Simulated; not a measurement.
# ScTe, BLYP: a self-consistent calculation at fixed positions

Program: an electronic-structure code (development build), plane waves with its own PAW datasets. The cell is a known structure type with other elements put in, then strained and with its atoms displaced. It was generated, and needn't be a real material.

## Input

Lengths are in Å, energies in eV and positions fractional. Keys for the starting density, mixing and convergence are left out.

```yaml
crystal:
  lattice:
    - [0.005354, 3.121364, 3.171814]
    - [3.131896, -0.003496, 3.180664]
    - [3.132927, 3.131244, -0.004527]
  atoms:
    - { symbol: Sc, position: [0.082595, 0.979452, 0.961247] }
    - { symbol: Te, position: [0.464222, 0.537503, 0.459163] }
kpoints:
  mp_grid: { grid: [5, 5, 5], shift: [0.0, 0.5, 0.5] }
magnetization:
  spin_polarized: false
scf:
  occupations: { method: fermi_dirac, width: 0.0164 }
  lower_state_search: "off"
hamiltonian:
  pseudopotentials: { kind: paw }
  xc: blyp
basis:
  ecutwfc: 420
```

## Result

- Free energy: -9140.8145 eV per cell, -4570.4072 eV per atom (its zero depends on the PAW datasets)
- Energy extrapolated to zero smearing: -9140.8134 eV per cell
- Valence electrons: 27
- k-points at the start of the run: 63
- Spin: not polarised

Electrons near each atom are the smooth valence density's integral over a sphere (radii in Å: Sc 1.40, Te 1.40). The spheres may overlap, only waves up to 11 Å⁻¹ are summed, and the values aren't ionic charges.

| Atom | Electrons |
|---|---|
| Sc 1 | 9.41 |
| Te 2 | 14.24 |

Long-wave Fourier components of the smooth valence density, as its integral over the cell times exp(-iG·r), in electrons:

| h k l | d, Å | Re | Im |
|---|---|---|---|
| 0 0 1 | 3.638 | -3.58 | -1.04 |
| 0 1 0 | 3.636 | -3.47 | 3.54 |
| 1 1 1 | 3.631 | -3.46 | -3.78 |
| 1 0 0 | 3.623 | -4.39 | -6.13 |
| 1 1 0 | 3.179 | 16.0 | -2.65 |
| 0 1 1 | 3.130 | 15.8 | 2.61 |
| 1 0 1 | 3.128 | 14.9 | 2.69 |
| 0 1 -1 | 2.234 | 10.8 | -3.78 |
| 1 2 1 | 2.232 | 11.6 | -0.01 |
| 1 0 -1 | 2.229 | 10.3 | -3.52 |
| 2 1 1 | 2.225 | 9.82 | 0.16 |
| 1 1 2 | 2.215 | 10.6 | 3.72 |
| 1 -1 0 | 2.210 | 9.82 | 0.16 |
| 1 2 0 | 1.914 | -1.61 | 0.44 |

This state isn't known to be the ground state.
